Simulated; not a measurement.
# N6FeC6Ag3, r2SCAN: a self-consistent calculation at fixed positions

Program: an electronic-structure code (development build), plane waves with its own PAW datasets. The cell matches entry 4124085 of the Crystallography Open Database, at 1.008 times its volume per atom.

## Input

Lengths are in Å, energies in eV and positions fractional. Keys for the starting density, mixing and convergence are left out.

```yaml
crystal:
  lattice:
    - [6.73466159, 0.0, 0.0]
    - [-3.36733079, 5.83239219, 0.0]
    - [0.0, 0.0, 7.53914745]
  atoms:
    - { symbol: "N", position: [0.34271, 0.0, 0.26911] }
    - { symbol: "N", position: [0.0, 0.34271, 0.26911] }
    - { symbol: "N", position: [0.65729, 0.65729, 0.26911] }
    - { symbol: "N", position: [0.0, 0.65729, 0.73089] }
    - { symbol: "N", position: [0.65729, 0.0, 0.73089] }
    - { symbol: "N", position: [0.34271, 0.34271, 0.73089] }
    - { symbol: Fe, position: [0.0, 0.0, 0.0] }
    - { symbol: C, position: [0.22468, 0.0, 0.15765] }
    - { symbol: C, position: [0.0, 0.22468, 0.15765] }
    - { symbol: C, position: [0.77532, 0.77532, 0.15765] }
    - { symbol: C, position: [0.0, 0.77532, 0.84235] }
    - { symbol: C, position: [0.77532, 0.0, 0.84235] }
    - { symbol: C, position: [0.22468, 0.22468, 0.84235] }
    - { symbol: Ag, position: [0.5, 0.0, 0.5] }
    - { symbol: Ag, position: [0.0, 0.5, 0.5] }
    - { symbol: Ag, position: [0.5, 0.5, 0.5] }
kpoints:
  mp_grid: { grid: [3, 3, 3], shift: [0.0, 0.0, 0.0] }
magnetization:
  spin_polarized: false
scf:
  occupations: { method: fermi_dirac }
  lower_state_search: "off"
hamiltonian:
  pseudopotentials: { kind: paw }
  xc: r2scan
basis:
  ecutwfc: 500
```

## Result

- Free energy: -31109.6867 eV per cell, -1944.3554 eV per atom (its zero depends on the PAW datasets)
- Energy extrapolated to zero smearing: -31109.5528 eV per cell
- Valence electrons: 127
- k-points at the start of the run: 7
- Spin: not polarised

Electrons near each atom are the smooth valence density's integral over a sphere (radii in Å: N 1.02, Fe 1.40, C 1.06, Ag 1.40). The spheres may overlap, only waves up to 11 Å⁻¹ are summed, and the values aren't ionic charges.

| Atom | Electrons |
|---|---|
| N 1 | 5.39 |
| N 2 | 5.39 |
| N 3 | 5.39 |
| N 4 | 5.39 |
| N 5 | 5.39 |
| N 6 | 5.39 |
| Fe 7 | 17.18 |
| C 8 | 4.63 |
| C 9 | 4.63 |
| C 10 | 4.63 |
| C 11 | 4.63 |
| C 12 | 4.63 |
| C 13 | 4.63 |
| Ag 14 | 18.12 |
| Ag 15 | 18.12 |
| Ag 16 | 18.12 |

Long-wave Fourier components of the smooth valence density, as its integral over the cell times exp(-iG·r), in electrons:

| h k l | d, Å | Re | Im |
|---|---|---|---|
| 0 0 1 | 7.539 | -29.1 | 0.00 |
| 0 1 0 | 5.832 | 5.66 | 0.00 |
| 1 0 0 | 5.832 | 5.66 | 0.00 |
| 1 -1 0 | 5.832 | 5.66 | 0.00 |
| 0 1 1 | 4.613 | 33.9 | 0.00 |
| 0 1 -1 | 4.613 | 33.9 | 0.00 |
| 1 0 1 | 4.613 | 33.9 | 0.00 |
| 1 0 -1 | 4.613 | 33.9 | 0.00 |
| 1 -1 1 | 4.613 | 33.9 | 0.00 |
| 1 -1 -1 | 4.613 | 33.9 | 0.00 |
| 0 0 2 | 3.770 | 26.7 | 0.00 |
| 1 -2 0 | 3.367 | -15.4 | 0.00 |
| 1 1 0 | 3.367 | -15.4 | 0.00 |
| 2 -1 0 | 3.367 | -15.4 | 0.00 |

This state isn't known to be the ground state.
